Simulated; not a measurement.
# Si4Hf4, PBE: a self-consistent calculation at fixed positions

Program: an electronic-structure code (development build), plane waves with its own PAW datasets. The cell matches entry 1538648 of the Crystallography Open Database, at 0.993 times its volume per atom.

## Input

Lengths are in Å, energies in eV and positions fractional. Keys for the starting density, mixing and convergence are left out.

```yaml
crystal:
  lattice:
    - [6.872789, 0.0, 0.0]
    - [0.0, 3.763124, 0.0]
    - [0.0, 0.0, 5.21071]
  atoms:
    - { symbol: Si, position: [0.04, 0.25, 0.63] }
    - { symbol: Si, position: [0.46, 0.75, 0.13] }
    - { symbol: Si, position: [0.54, 0.25, 0.87] }
    - { symbol: Si, position: [0.96, 0.75, 0.37] }
    - { symbol: Hf, position: [0.178, 0.25, 0.124] }
    - { symbol: Hf, position: [0.322, 0.75, 0.624] }
    - { symbol: Hf, position: [0.678, 0.25, 0.376] }
    - { symbol: Hf, position: [0.822, 0.75, 0.876] }
kpoints:
  mp_grid: { grid: [3, 5, 4], shift: [0.5, 0.0, 0.0] }
magnetization:
  spin_polarized: false
scf:
  occupations: { method: fermi_dirac }
  lower_state_search: "off"
hamiltonian:
  pseudopotentials: { kind: paw }
  xc: pbe
basis:
  ecutwfc: 420
```

## Result

- Free energy: -65435.1157 eV per cell, -8179.3895 eV per atom (its zero depends on the PAW datasets)
- Energy extrapolated to zero smearing: -65435.0799 eV per cell
- Valence electrons: 120
- k-points at the start of the run: 18
- Spin: not polarised

Electrons near each atom are the smooth valence density's integral over a sphere (radii in Å: Si 1.40, Hf 1.40). The spheres may overlap, only waves up to 11 Å⁻¹ are summed, and the values aren't ionic charges.

| Atom | Electrons |
|---|---|
| Si 1 | 3.88 |
| Si 2 | 3.88 |
| Si 3 | 3.88 |
| Si 4 | 3.88 |
| Hf 5 | 24.12 |
| Hf 6 | 24.12 |
| Hf 7 | 24.12 |
| Hf 8 | 24.12 |

Long-wave Fourier components of the smooth valence density, as its integral over the cell times exp(-iG·r), in electrons:

| h k l | d, Å | Re | Im |
|---|---|---|---|
| 1 0 1 | 4.152 | 20.3 | 0.00 |
| 1 0 -1 | 4.152 | 20.3 | 0.00 |
| 2 0 0 | 3.436 | -41.3 | 0.00 |
| 0 1 1 | 3.051 | -46.0 | 0.00 |
| 0 1 -1 | 3.051 | 46.0 | 0.00 |
| 2 0 1 | 2.869 | -35.8 | 0.00 |
| 2 0 -1 | 2.869 | 35.8 | 0.00 |
| 1 1 1 | 2.788 | -41.6 | 0.00 |
| 1 1 -1 | 2.788 | -41.6 | 0.00 |
| 1 -1 1 | 2.788 | 41.6 | 0.00 |
| 1 -1 -1 | 2.788 | 41.6 | 0.00 |
| 0 0 2 | 2.605 | 0.56 | 0.00 |
| 2 1 0 | 2.538 | -49.3 | 0.00 |
| 2 -1 0 | 2.538 | 49.3 | 0.00 |

This state isn't known to be the ground state.
